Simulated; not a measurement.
# Nd4S6, a composed functional: a self-consistent calculation at fixed positions

Program: an electronic-structure code (development build), plane waves with its own PAW datasets. The cell is a known structure type with other elements put in, then strained and with its atoms displaced. It was generated, and needn't be a real material.

## Input

Lengths are in Å, energies in eV and positions fractional. Keys for the starting density, mixing and convergence are left out.

```yaml
crystal:
  lattice:
    - [6.834194, 0.019422, -0.222643]
    - [-3.611457, 2.096946, 6.359389]
    - [-3.433917, -5.94477, -0.012397]
  atoms:
    - { symbol: Nd, position: [0.68914, 0.04794, 0.348511] }
    - { symbol: Nd, position: [0.31001, 0.453625, 0.13598] }
    - { symbol: Nd, position: [0.323545, 0.987178, 0.643879] }
    - { symbol: Nd, position: [0.715569, 0.606528, 0.89387] }
    - { symbol: S, position: [0.867333, 0.767389, 0.309285] }
    - { symbol: S, position: [0.156441, 0.705231, 0.939116] }
    - { symbol: S, position: [0.524789, 0.743511, 0.565394] }
    - { symbol: S, position: [0.206389, 0.231253, 0.768622] }
    - { symbol: S, position: [0.822606, 0.239249, 0.081988] }
    - { symbol: S, position: [0.464131, 0.257279, 0.422201] }
kpoints:
  mp_grid: { grid: [4, 3, 3], shift: [0.0, 0.0, 0.0] }
magnetization:
  spin_polarized: false
scf:
  occupations: { method: fermi_dirac }
  lower_state_search: "off"
hamiltonian:
  pseudopotentials: { kind: paw }
  xc:
    exchange: { pbe: { weight: 1.0, kappa: 1.202, mu: 0.2625 } }
    correlation: lda
basis:
  ecutwfc: 420
```

## Result

- Free energy: -35410.4695 eV per cell, -3541.0469 eV per atom (its zero depends on the PAW datasets)
- Energy extrapolated to zero smearing: -35409.6295 eV per cell
- Valence electrons: 92
- k-points at the start of the run: 19
- Spin: not polarised

Electrons near each atom are the smooth valence density's integral over a sphere (radii in Å: Nd 1.40, S 1.32). The spheres may overlap, only waves up to 11 Å⁻¹ are summed, and the values aren't ionic charges.

| Atom | Electrons |
|---|---|
| Nd 1 | 11.57 |
| Nd 2 | 11.67 |
| Nd 3 | 11.77 |
| Nd 4 | 11.70 |
| S 5 | 5.74 |
| S 6 | 5.53 |
| S 7 | 5.54 |
| S 8 | 5.59 |
| S 9 | 5.53 |
| S 10 | 5.51 |

Long-wave Fourier components of the smooth valence density, as its integral over the cell times exp(-iG·r), in electrons:

| h k l | d, Å | Re | Im |
|---|---|---|---|
| 0 1 0 | 6.193 | 1.97 | 1.12 |
| 1 -1 0 | 5.748 | 4.88 | -0.32 |
| 1 0 -1 | 5.596 | 0.33 | 0.75 |
| 0 0 1 | 5.583 | 1.38 | -2.40 |
| 0 1 -1 | 5.097 | -17.1 | 0.05 |
| 1 -1 -1 | 5.084 | -11.0 | 0.18 |
| 1 0 0 | 4.813 | -14.1 | -0.29 |
| 1 -2 0 | 3.793 | -24.1 | -5.43 |
| 1 1 -1 | 3.596 | -21.6 | 6.21 |
| 0 1 1 | 3.585 | -26.3 | 3.10 |
| 1 0 -2 | 3.433 | 20.3 | -0.55 |
| 2 -1 -1 | 3.412 | 21.5 | 2.87 |
| 1 -1 1 | 3.410 | 18.9 | 3.71 |
| 0 2 -1 | 3.210 | -6.43 | -1.40 |

This state isn't known to be the ground state.
